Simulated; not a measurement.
# H6Cs2Be2, a composed functional: a self-consistent calculation at fixed positions

Program: an electronic-structure code (development build), plane waves with its own PAW datasets. The cell is strained, with displaced atoms. It was generated, and needn't be a real material.

## Input

Lengths are in Å, energies in eV and positions fractional. Keys for the starting density, mixing and convergence are left out.

```yaml
crystal:
  lattice:
    - [5.106025, -0.110033, -0.003761]
    - [-0.128145, 5.946503, 0.088228]
    - [-2.430199, 0.163168, 7.120498]
  atoms:
    - { symbol: H, position: [0.919985, 0.244659, 0.631239] }
    - { symbol: H, position: [0.099788, 0.759596, 0.358111] }
    - { symbol: Cs, position: [0.186429, 0.742835, 0.773358] }
    - { symbol: Cs, position: [0.824744, 0.26577, 0.214476] }
    - { symbol: H, position: [0.680612, 0.44606, 0.828889] }
    - { symbol: H, position: [0.304876, 0.922679, 0.183324] }
    - { symbol: H, position: [0.308189, 0.556147, 0.168515] }
    - { symbol: H, position: [0.698624, 0.037596, 0.828581] }
    - { symbol: Be, position: [0.764394, 0.25202, 0.764248] }
    - { symbol: Be, position: [0.252721, 0.728097, 0.240051] }
kpoints:
  mp_grid: { grid: [4, 3, 3], shift: [0.0, 0.0, 0.5] }
magnetization:
  spin_polarized: false
scf:
  occupations: { method: fermi_dirac, width: 0.0231 }
  lower_state_search: "off"
hamiltonian:
  pseudopotentials: { kind: paw }
  xc: { exchange: { b88: 0.22, rpbe: 0.78 }, correlation: vwn5 }
basis:
  ecutwfc: 420
```

## Result

- Free energy: -11790.4172 eV per cell, -1179.0417 eV per atom (its zero depends on the PAW datasets)
- Energy extrapolated to zero smearing: -11790.4172 eV per cell
- Valence electrons: 28
- k-points at the start of the run: 19
- Spin: not polarised

Electrons near each atom are the smooth valence density's integral over a sphere (radii in Å: H 0.66, Cs 1.40, Be 1.31). The spheres may overlap, only waves up to 11 Å⁻¹ are summed, and the values aren't ionic charges.

| Atom | Electrons |
|---|---|
| H 1 | 0.71 |
| H 2 | 0.74 |
| Cs 3 | 6.71 |
| Cs 4 | 6.71 |
| H 5 | 0.74 |
| H 6 | 0.79 |
| H 7 | 0.79 |
| H 8 | 0.73 |
| Be 9 | 2.20 |
| Be 10 | 2.64 |

Long-wave Fourier components of the smooth valence density, as its integral over the cell times exp(-iG·r), in electrons:

| h k l | d, Å | Re | Im |
|---|---|---|---|
| 0 0 1 | 7.116 | 3.42 | 0.00 |
| 0 1 0 | 5.940 | -1.03 | 0.31 |
| 1 0 0 | 4.829 | 5.13 | -0.34 |
| 1 0 -1 | 4.776 | -4.44 | 0.67 |
| 0 1 1 | 4.630 | -5.95 | 0.15 |
| 0 1 -1 | 4.494 | 5.23 | -0.69 |
| 1 -1 -1 | 3.818 | -3.78 | -0.10 |
| 1 -1 0 | 3.805 | -12.2 | 0.47 |
| 1 1 0 | 3.692 | 11.6 | -0.45 |
| 1 1 -1 | 3.633 | 4.51 | -0.09 |
| 0 0 2 | 3.558 | -11.7 | -0.53 |
| 1 0 1 | 3.505 | 0.45 | 0.19 |
| 1 0 -2 | 3.444 | -2.99 | 0.92 |
| 0 1 2 | 3.094 | -2.39 | -0.20 |

This state isn't known to be the ground state.
